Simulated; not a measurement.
# V2O6Pb2, PBE: a self-consistent calculation at fixed positions

Program: an electronic-structure code (development build), plane waves with its own PAW datasets. The cell is a known structure type with other elements put in, at an estimated volume. It was generated, and needn't be a real material.

## Input

Lengths are in Å, energies in eV and positions fractional. Keys for the starting density, mixing and convergence are left out.

```yaml
crystal:
  lattice:
    - [0.0, 3.94288216, 3.94288216]
    - [3.94288216, 0.0, 3.94288216]
    - [3.94288216, 3.94288216, 0.0]
  atoms:
    - { symbol: V, position: [0.0, 0.0, 0.0], spin: 2.0 }
    - { symbol: V, position: [0.5, 0.5, 0.5], spin: 2.0 }
    - { symbol: O, position: [0.75, 0.25, 0.25] }
    - { symbol: O, position: [0.25, 0.75, 0.75] }
    - { symbol: O, position: [0.25, 0.75, 0.25] }
    - { symbol: O, position: [0.75, 0.25, 0.75] }
    - { symbol: O, position: [0.25, 0.25, 0.75] }
    - { symbol: O, position: [0.75, 0.75, 0.25] }
    - { symbol: Pb, position: [0.25, 0.25, 0.25] }
    - { symbol: Pb, position: [0.75, 0.75, 0.75] }
kpoints:
  mp_grid: { grid: [4, 4, 4], shift: [0.0, 0.0, 0.0] }
magnetization:
  spin_polarized: true
scf:
  occupations: { method: fermi_dirac }
hamiltonian:
  pseudopotentials: { kind: paw }
  xc: pbe
basis:
  ecutwfc: 420
```

## Result

- Free energy: -33045.9353 eV per cell, -3304.5935 eV per atom (its zero depends on the PAW datasets)
- Energy extrapolated to zero smearing: -33045.8749 eV per cell
- Valence electrons: 90
- k-points at the start of the run: 8
- Spin: collinear
- Total spin moment of the cell: about 1.6 μB

Electrons near each atom are the smooth valence density's integral over a sphere (radii in Å: V 1.40, O 0.95, Pb 1.40). The spheres may overlap, only waves up to 11 Å⁻¹ are summed, and the values aren't ionic charges. The spin moments are the program's own, from other spheres that don't overlap.

| Atom | Electrons | Spin moment, μB |
|---|---|---|
| V 1 | 13.01 | 0.66 |
| V 2 | 13.01 | 0.66 |
| O 3 | 5.66 | -0.02 |
| O 4 | 5.66 | -0.02 |
| O 5 | 5.66 | -0.02 |
| O 6 | 5.66 | -0.02 |
| O 7 | 5.66 | -0.02 |
| O 8 | 5.66 | -0.02 |
| Pb 9 | 11.77 | 0.00 |
| Pb 10 | 11.77 | 0.00 |

Long-wave Fourier components of the smooth valence density, as the integral over the cell of the density times exp(-iG·r), in electrons:

| h k l | d, Å | Re | Im |
|---|---|---|---|
| 1 1 0 | 3.943 | 10.8 | 0.00 |
| 0 1 1 | 3.943 | 10.8 | 0.00 |
| 1 0 1 | 3.943 | 10.8 | 0.00 |
| 0 1 -1 | 2.788 | 20.7 | 0.00 |
| 1 0 -1 | 2.788 | 20.7 | 0.00 |
| 1 2 1 | 2.788 | 20.7 | 0.00 |
| 1 -1 0 | 2.788 | 20.7 | 0.00 |
| 2 1 1 | 2.788 | 20.7 | 0.00 |
| 1 1 2 | 2.788 | 20.7 | 0.00 |
| 0 2 0 | 2.276 | -18.9 | 0.00 |
| 2 0 0 | 2.276 | -18.9 | 0.00 |
| 0 0 2 | 2.276 | -18.9 | 0.00 |
| 2 2 2 | 2.276 | -18.9 | 0.00 |
| 2 2 0 | 1.971 | 37.2 | 0.00 |

This state isn't known to be the ground state.
